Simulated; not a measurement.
# Cu2As2Li4, a composed functional: a self-consistent calculation at fixed positions

Program: an electronic-structure code (development build), plane waves with its own PAW datasets. The cell is a known structure type with other elements put in, at an estimated volume. It was generated, and needn't be a real material.

## Input

Lengths are in Å, energies in eV and positions fractional. Keys for the starting density, mixing and convergence are left out.

```yaml
crystal:
  lattice:
    - [4.172151, 0.0, 0.0]
    - [-2.086075, 3.613191, 0.0]
    - [0.0, 0.0, 7.944823]
  atoms:
    - { symbol: Cu, position: [0.0, 0.0, 0.25] }
    - { symbol: Cu, position: [0.0, 0.0, 0.75] }
    - { symbol: As, position: [0.6667, 0.3333, 0.25] }
    - { symbol: As, position: [0.3334, 0.6667, 0.75] }
    - { symbol: Li, position: [0.6667, 0.3333, 0.5846] }
    - { symbol: Li, position: [0.3334, 0.6667, 0.0846] }
    - { symbol: Li, position: [0.6667, 0.3333, 0.9154] }
    - { symbol: Li, position: [0.3333, 0.6666, 0.4154] }
kpoints:
  mp_grid: { grid: [3, 3, 2], shift: [0, 0, 0] }
magnetization:
  spin_polarized: false
scf:
  occupations: { method: fermi_dirac }
hamiltonian:
  pseudopotentials: { kind: paw }
  xc: { preset: r2scan0, exx: 0.271 }
basis:
  ecutwfc: 500
```

## Result

The hybrid ran on the mesh above. Its free energy and density were then corrected to a 5×5×3 mesh, by adding the change that an r2SCAN run showed between the two meshes.

- Free energy: -23810.6159 eV per cell, -2976.3270 eV per atom (its zero depends on the PAW datasets)
- Valence electrons: 80
- k-points at the start of the run: 10
- Spin: not polarised

Electrons near each atom are the smooth valence density's integral over a sphere (radii in Å: Cu 1.40, As 1.40, Li 1.40). The spheres may overlap, only waves up to 11 Å⁻¹ are summed, and the values aren't ionic charges.

| Atom | Electrons |
|---|---|
| Cu 1 | 18.70 |
| Cu 2 | 18.70 |
| As 3 | 14.32 |
| As 4 | 14.32 |
| Li 5 | 2.79 |
| Li 6 | 2.79 |
| Li 7 | 2.79 |
| Li 8 | 2.79 |

Long-wave Fourier components of the smooth valence density, as the integral over the cell of the density times exp(-iG·r), in electrons:

| h k l | d, Å | Re | Im |
|---|---|---|---|
| 0 0 2 | 3.972 | -52.0 | 0.00 |
| 0 1 0 | 3.613 | 16.1 | 0.00 |
| 1 0 0 | 3.613 | 16.1 | 0.02 |
| 1 -1 0 | 3.613 | 16.1 | 0.02 |
| 0 1 1 | 3.289 | -15.2 | 0.00 |
| 0 1 -1 | 3.289 | 15.2 | 0.00 |
| 1 0 1 | 3.289 | 15.2 | 0.00 |
| 1 0 -1 | 3.289 | -15.2 | 0.00 |
| 1 -1 1 | 3.289 | -15.2 | 0.00 |
| 1 -1 -1 | 3.289 | 15.2 | 0.00 |
| 0 1 2 | 2.673 | -20.1 | 0.00 |
| 0 1 -2 | 2.673 | -20.1 | 0.00 |
| 1 0 2 | 2.673 | -20.1 | -0.01 |
| 1 0 -2 | 2.673 | -20.1 | -0.01 |

This state isn't known to be the ground state.
